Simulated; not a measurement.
# CrKSi2S7, r2SCAN: a self-consistent calculation at fixed positions

Program: an electronic-structure code (development build), plane waves with its own PAW datasets. The cell is a known structure type with other elements put in, at an estimated volume. It was generated, and needn't be a real material.

## Input

Lengths are in Å, energies in eV and positions fractional. Keys for the starting density, mixing and convergence are left out.

```yaml
crystal:
  lattice:
    - [4.258141, 4.793346, 0.0]
    - [4.258141, -4.793346, 0.0]
    - [0.875613, 0.0, -6.245363]
  atoms:
    - { symbol: Cr, position: [0.5, 0.5, 0.0] }
    - { symbol: K, position: [0.0962, 0.9038, 0.5] }
    - { symbol: Si, position: [0.0484, 0.3548, 0.9204] }
    - { symbol: Si, position: [0.6452, 0.9516, 0.0796] }
    - { symbol: S, position: [0.8191, 0.4725, 0.769] }
    - { symbol: S, position: [0.5275, 0.1809, 0.231] }
    - { symbol: S, position: [0.5124, 0.8556, 0.8219] }
    - { symbol: S, position: [0.1444, 0.4876, 0.1781] }
    - { symbol: S, position: [0.3128, 0.3676, 0.7164] }
    - { symbol: S, position: [0.6324, 0.6872, 0.2836] }
    - { symbol: S, position: [0.9772, 0.0228, 0.0] }
kpoints:
  mp_grid: { grid: [3, 3, 3], shift: [0.5, 0.5, 0.5] }
magnetization:
  spin_polarized: false
scf:
  occupations: { method: methfessel_paxton, width: 0.0375 }
  lower_state_search: "off"
hamiltonian:
  pseudopotentials: { kind: paw }
  xc: r2scan
basis:
  ecutwfc: 500
```

## Result

- Free energy: -12550.7236 eV per cell, -1140.9749 eV per atom (its zero depends on the PAW datasets)
- Energy extrapolated to zero smearing: -12550.7233 eV per cell
- Valence electrons: 73
- k-points at the start of the run: 10
- Spin: not polarised

Electrons near each atom are the smooth valence density's integral over a sphere (radii in Å: Cr 1.40, K 1.40, Si 1.40, S 1.32). The spheres may overlap, only waves up to 11 Å⁻¹ are summed, and the values aren't ionic charges.

| Atom | Electrons |
|---|---|
| Cr 1 | 13.29 |
| K 2 | 7.80 |
| Si 3 | 4.66 |
| Si 4 | 4.66 |
| S 5 | 5.48 |
| S 6 | 5.48 |
| S 7 | 5.46 |
| S 8 | 5.46 |
| S 9 | 5.45 |
| S 10 | 5.45 |
| S 11 | 5.57 |

Long-wave Fourier components of the smooth valence density, as its integral over the cell times exp(-iG·r), in electrons:

| h k l | d, Å | Re | Im |
|---|---|---|---|
| 0 1 0 | 6.332 | -10.3 | 1.21 |
| 1 0 0 | 6.332 | -10.3 | -1.21 |
| 0 0 1 | 6.245 | 18.5 | 0.00 |
| 1 -1 0 | 4.793 | 14.9 | 2.23 |
| 0 1 1 | 4.698 | -10.5 | -7.41 |
| 1 0 1 | 4.698 | -10.5 | 7.41 |
| 0 1 -1 | 4.231 | -13.2 | -2.00 |
| 1 0 -1 | 4.231 | -13.2 | 2.00 |
| 1 1 0 | 4.217 | 7.26 | 0.00 |
| 1 -1 1 | 3.803 | 7.26 | 10.8 |
| 1 -1 -1 | 3.803 | 7.26 | 10.8 |
| 1 1 1 | 3.744 | 10.1 | 0.00 |
| 1 1 -1 | 3.289 | -0.98 | 0.00 |
| 0 2 0 | 3.166 | 15.5 | 8.69 |

This state isn't known to be the ground state.
